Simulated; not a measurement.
# BiRb2NaF6, a composed functional: a self-consistent calculation at fixed positions

Program: an electronic-structure code (development build), plane waves with its own PAW datasets. The cell is strained, with displaced atoms. It was generated, and needn't be a real material.

## Input

Lengths are in Å, energies in eV and positions fractional. Keys for the starting density, mixing and convergence are left out.

```yaml
crystal:
  lattice:
    - [0.035597, 4.617025, 4.539672]
    - [4.507106, 0.054024, 4.521246]
    - [4.519886, 4.611378, 0.041244]
  atoms:
    - { symbol: Bi, position: [0.988644, 0.01447, 0.0096] }
    - { symbol: Rb, position: [0.272552, 0.228055, 0.247627] }
    - { symbol: Rb, position: [0.737837, 0.747183, 0.749691] }
    - { symbol: Na, position: [0.503605, 0.473894, 0.508588] }
    - { symbol: F, position: [0.750083, 0.251864, 0.246623] }
    - { symbol: F, position: [0.270123, 0.762697, 0.221202] }
    - { symbol: F, position: [0.234561, 0.77644, 0.759334] }
    - { symbol: F, position: [0.7638, 0.233955, 0.75574] }
    - { symbol: F, position: [0.224551, 0.24167, 0.751085] }
    - { symbol: F, position: [0.761291, 0.777265, 0.223249] }
kpoints:
  mp_grid: { grid: [4, 4, 4], shift: [0.5, 0.0, 0.0] }
magnetization:
  spin_polarized: false
scf:
  occupations: { method: fermi_dirac }
  lower_state_search: "off"
hamiltonian:
  pseudopotentials: { kind: paw }
  xc: { exchange: { b88: 0.59, slater: 0.41 }, correlation: pbe }
basis:
  ecutwfc: 420
```

## Result

- Free energy: -24970.8867 eV per cell, -2497.0887 eV per atom (its zero depends on the PAW datasets)
- Energy extrapolated to zero smearing: -24970.8867 eV per cell
- Valence electrons: 84
- k-points at the start of the run: 32
- Spin: not polarised

Electrons near each atom are the smooth valence density's integral over a sphere (radii in Å: Bi 1.40, Rb 1.40, Na 1.40, F 0.96). The spheres may overlap, only waves up to 11 Å⁻¹ are summed, and the values aren't ionic charges.

| Atom | Electrons |
|---|---|
| Bi 1 | 12.95 |
| Rb 2 | 7.44 |
| Rb 3 | 7.44 |
| Na 4 | 8.36 |
| F 5 | 6.71 |
| F 6 | 6.67 |
| F 7 | 6.68 |
| F 8 | 6.68 |
| F 9 | 6.72 |
| F 10 | 6.71 |

Long-wave Fourier components of the smooth valence density, as its integral over the cell times exp(-iG·r), in electrons:

| h k l | d, Å | Re | Im |
|---|---|---|---|
| 1 1 1 | 5.281 | 6.98 | -1.51 |
| 1 0 0 | 5.226 | 4.08 | 1.13 |
| 0 0 1 | 5.218 | 6.84 | -0.11 |
| 0 1 0 | 5.199 | 8.18 | -2.36 |
| 1 0 1 | 4.587 | 19.0 | 2.27 |
| 1 1 0 | 4.510 | 19.1 | -1.26 |
| 0 1 1 | 4.495 | 19.0 | 0.89 |
| 2 1 1 | 3.237 | 13.4 | 0.69 |
| 1 1 2 | 3.228 | 12.8 | 1.61 |
| 0 1 -1 | 3.195 | 13.1 | 3.33 |
| 1 -1 0 | 3.194 | 12.6 | 0.07 |
| 1 2 1 | 3.192 | 12.9 | 2.91 |
| 1 0 -1 | 3.176 | 12.6 | -1.43 |
| 2 1 2 | 2.776 | 1.15 | -0.27 |

This state isn't known to be the ground state.
